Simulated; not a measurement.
# HgCs, PBE: a self-consistent calculation at fixed positions

Program: an electronic-structure code (development build), plane waves with its own PAW datasets. The cell is a known structure type with other elements put in, then strained and with its atoms displaced. It was generated, and needn't be a real material.

## Input

Lengths are in Å, energies in eV and positions fractional. Keys for the starting density, mixing and convergence are left out.

```yaml
crystal:
  lattice:
    - [4.196996, 0.084892, -0.031807]
    - [0.084892, 4.053423, 0.060681]
    - [-0.031807, 0.060681, 4.031643]
  atoms:
    - { symbol: Hg, position: [0.012335, 0.007825, 0.982221] }
    - { symbol: Cs, position: [0.50586, 0.518617, 0.476959] }
kpoints:
  mp_grid: { grid: [4, 5, 5], shift: [0.5, 0.0, 0.0] }
magnetization:
  spin_polarized: false
scf:
  occupations: { method: cold, width: 0.0868 }
  lower_state_search: "off"
hamiltonian:
  pseudopotentials: { kind: paw }
  xc: pbe
basis:
  ecutwfc: 420
```

## Result

- Free energy: -19484.2258 eV per cell, -9742.1129 eV per atom (its zero depends on the PAW datasets)
- Energy extrapolated to zero smearing: -19484.2267 eV per cell
- Valence electrons: 29
- k-points at the start of the run: 50
- Spin: not polarised

Electrons near each atom are the smooth valence density's integral over a sphere (radii in Å: Hg 1.40, Cs 1.40). The spheres may overlap, only waves up to 11 Å⁻¹ are summed, and the values aren't ionic charges.

| Atom | Electrons |
|---|---|
| Hg 1 | 18.58 |
| Cs 2 | 6.72 |

Long-wave Fourier components of the smooth valence density, as its integral over the cell times exp(-iG·r), in electrons:

| h k l | d, Å | Re | Im |
|---|---|---|---|
| 1 0 0 | 4.194 | 10.6 | -1.02 |
| 0 1 0 | 4.050 | 10.6 | -0.20 |
| 0 0 1 | 4.030 | 10.5 | 1.02 |
| 1 1 0 | 2.975 | 15.2 | -2.01 |
| 1 0 -1 | 2.930 | 14.8 | -2.81 |
| 0 1 1 | 2.901 | 14.9 | 0.84 |
| 1 0 1 | 2.882 | 14.8 | 0.70 |
| 1 -1 0 | 2.854 | 14.6 | -0.13 |
| 0 1 -1 | 2.814 | 14.1 | -2.55 |
| 1 1 1 | 2.406 | 8.35 | -0.14 |
| 1 1 -1 | 2.381 | 8.08 | -1.86 |
| 1 -1 -1 | 2.366 | 8.15 | -1.27 |
| 1 -1 1 | 2.294 | 8.06 | 0.48 |
| 2 0 0 | 2.097 | 9.10 | -1.35 |

This state isn't known to be the ground state.
